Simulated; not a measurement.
# KRh2P2, PBE: a self-consistent calculation at fixed positions

Program: an electronic-structure code (development build), plane waves with its own PAW datasets. The cell matches entry 7222913 of the Crystallography Open Database, at 0.988 times its volume per atom.

## Input

Lengths are in Å, energies in eV and positions fractional. Keys for the starting density, mixing and convergence are left out.

```yaml
crystal:
  lattice:
    - [0.0, 3.868659, 0.0]
    - [3.868659, 0.0, 0.0]
    - [1.934329, 1.934329, -6.467353]
  atoms:
    - { symbol: K, position: [0.0, 0.0, 0.0] }
    - { symbol: Rh, position: [0.75, 0.25, 0.5] }
    - { symbol: Rh, position: [0.25, 0.75, 0.5] }
    - { symbol: P, position: [0.36, 0.36, 0.28] }
    - { symbol: P, position: [0.64, 0.64, 0.72] }
kpoints:
  mp_grid: { grid: [5, 5, 3], shift: [0.0, 0.0, 0.0] }
magnetization:
  spin_polarized: false
scf:
  occupations: { method: gaussian, width: 0.0562 }
  lower_state_search: "off"
hamiltonian:
  pseudopotentials: { kind: paw }
  xc: pbe
basis:
  ecutwfc: 420
```

## Result

- Free energy: -15858.3770 eV per cell, -3171.6754 eV per atom (its zero depends on the PAW datasets)
- Energy extrapolated to zero smearing: -15858.3747 eV per cell
- Valence electrons: 53
- k-points at the start of the run: 24
- Spin: not polarised

Electrons near each atom are the smooth valence density's integral over a sphere (radii in Å: K 1.40, Rh 1.40, P 1.39). The spheres may overlap, only waves up to 11 Å⁻¹ are summed, and the values aren't ionic charges.

| Atom | Electrons |
|---|---|
| K 1 | 7.88 |
| Rh 2 | 16.50 |
| Rh 3 | 16.50 |
| P 4 | 4.75 |
| P 5 | 4.75 |

Long-wave Fourier components of the smooth valence density, as its integral over the cell times exp(-iG·r), in electrons:

| h k l | d, Å | Re | Im |
|---|---|---|---|
| 0 0 1 | 6.467 | -24.3 | 0.00 |
| 0 1 0 | 3.706 | 2.68 | 0.00 |
| 0 1 1 | 3.706 | 2.68 | 0.00 |
| 1 0 0 | 3.706 | 2.68 | 0.00 |
| 1 0 1 | 3.706 | 2.68 | 0.00 |
| 0 0 2 | 3.234 | 24.1 | 0.00 |
| 0 1 2 | 2.880 | 7.57 | 0.00 |
| 0 1 -1 | 2.880 | 7.57 | 0.00 |
| 1 0 2 | 2.880 | 7.57 | 0.00 |
| 1 0 -1 | 2.880 | 7.57 | 0.00 |
| 1 -1 0 | 2.736 | -12.2 | 0.00 |
| 1 1 1 | 2.736 | -12.2 | 0.00 |
| 1 1 2 | 2.519 | 21.9 | 0.00 |
| 1 -1 1 | 2.519 | 21.9 | 0.00 |

This state isn't known to be the ground state.
